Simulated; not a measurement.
# Au4Ho4, PBE: a self-consistent calculation at fixed positions

Program: an electronic-structure code (development build), plane waves with its own PAW datasets. The cell is a slab in vacuum. It was generated, and needn't be a real material.

## Input

Lengths are in Å, energies in eV and positions fractional. Keys for the starting density, mixing and convergence are left out.

```yaml
crystal:
  lattice:
    - [3.542921, 0.0, 0.0]
    - [0.00287, 3.518671, 0.0]
    - [0.0, 0.0, 22.840673]
  atoms:
    - { symbol: Au, position: [0.989161, 0.011944, 0.03765] }
    - { symbol: Au, position: [0.992271, 0.003183, 0.19202] }
    - { symbol: Au, position: [0.966374, 0.99658, 0.347644] }
    - { symbol: Au, position: [0.949799, 0.006327, 0.504357] }
    - { symbol: Ho, position: [0.495929, 0.509171, 0.11843], spin: 4.0 }
    - { symbol: Ho, position: [0.468795, 0.486324, 0.271124], spin: 4.0 }
    - { symbol: Ho, position: [0.47588, 0.49191, 0.42282], spin: 4.0 }
    - { symbol: Ho, position: [0.453283, 0.500665, 0.577672], spin: 4.0 }
kpoints:
  mp_grid: { grid: [5, 5, 1], shift: [0.0, 0.0, 0.0] }
magnetization:
  spin_polarized: true
scf:
  occupations: { method: fermi_dirac }
hamiltonian:
  pseudopotentials: { kind: paw }
  xc: pbe
basis:
  ecutwfc: 420
```

## Result

- Free energy: -97879.7294 eV per cell, -12234.9662 eV per atom (its zero depends on the PAW datasets)
- Energy extrapolated to zero smearing: -97879.4920 eV per cell
- Valence electrons: 160
- k-points at the start of the run: 13
- Spin: collinear
- Total spin moment of the cell: about 14.2 μB

Electrons near each atom are the smooth valence density's integral over a sphere (radii in Å: Au 1.40, Ho 1.40). The spheres may overlap, only waves up to 11 Å⁻¹ are summed, and the values aren't ionic charges. The spin moments are the program's own, from other spheres that don't overlap.

| Atom | Electrons | Spin moment, μB |
|---|---|---|
| Au 1 | 17.74 | -0.01 |
| Au 2 | 17.94 | -0.01 |
| Au 3 | 17.95 | 0.00 |
| Au 4 | 17.94 | 0.00 |
| Ho 5 | 18.91 | 3.51 |
| Ho 6 | 18.93 | 3.55 |
| Ho 7 | 18.92 | 3.57 |
| Ho 8 | 18.89 | 3.44 |

Long-wave Fourier components of the smooth valence density, as its integral over the cell times exp(-iG·r), in electrons:

| h k l | d, Å | Re | Im |
|---|---|---|---|
| 0 0 1 | 22.841 | -28.9 | -71.5 |
| 0 0 2 | 11.420 | 19.7 | -19.1 |
| 0 0 3 | 7.614 | -11.6 | -4.00 |
| 0 0 4 | 5.710 | -0.26 | -21.4 |
| 0 0 5 | 4.568 | 5.35 | 2.93 |
| 0 0 6 | 3.807 | -9.16 | -8.38 |
| 1 0 0 | 3.543 | -6.27 | -1.35 |
| 0 1 0 | 3.519 | -6.33 | -2.64 |
| 1 0 1 | 3.501 | 14.8 | 0.32 |
| 1 0 -1 | 3.501 | 13.2 | 2.19 |
| 0 1 1 | 3.478 | 12.6 | -0.43 |
| 0 1 -1 | 3.478 | 15.2 | 1.87 |
| 1 0 2 | 3.384 | 3.66 | 9.58 |
| 1 0 -2 | 3.384 | 9.26 | -4.55 |

This state isn't known to be the ground state. An open f shell has many self-consistent states, and a run often ends in a higher one.
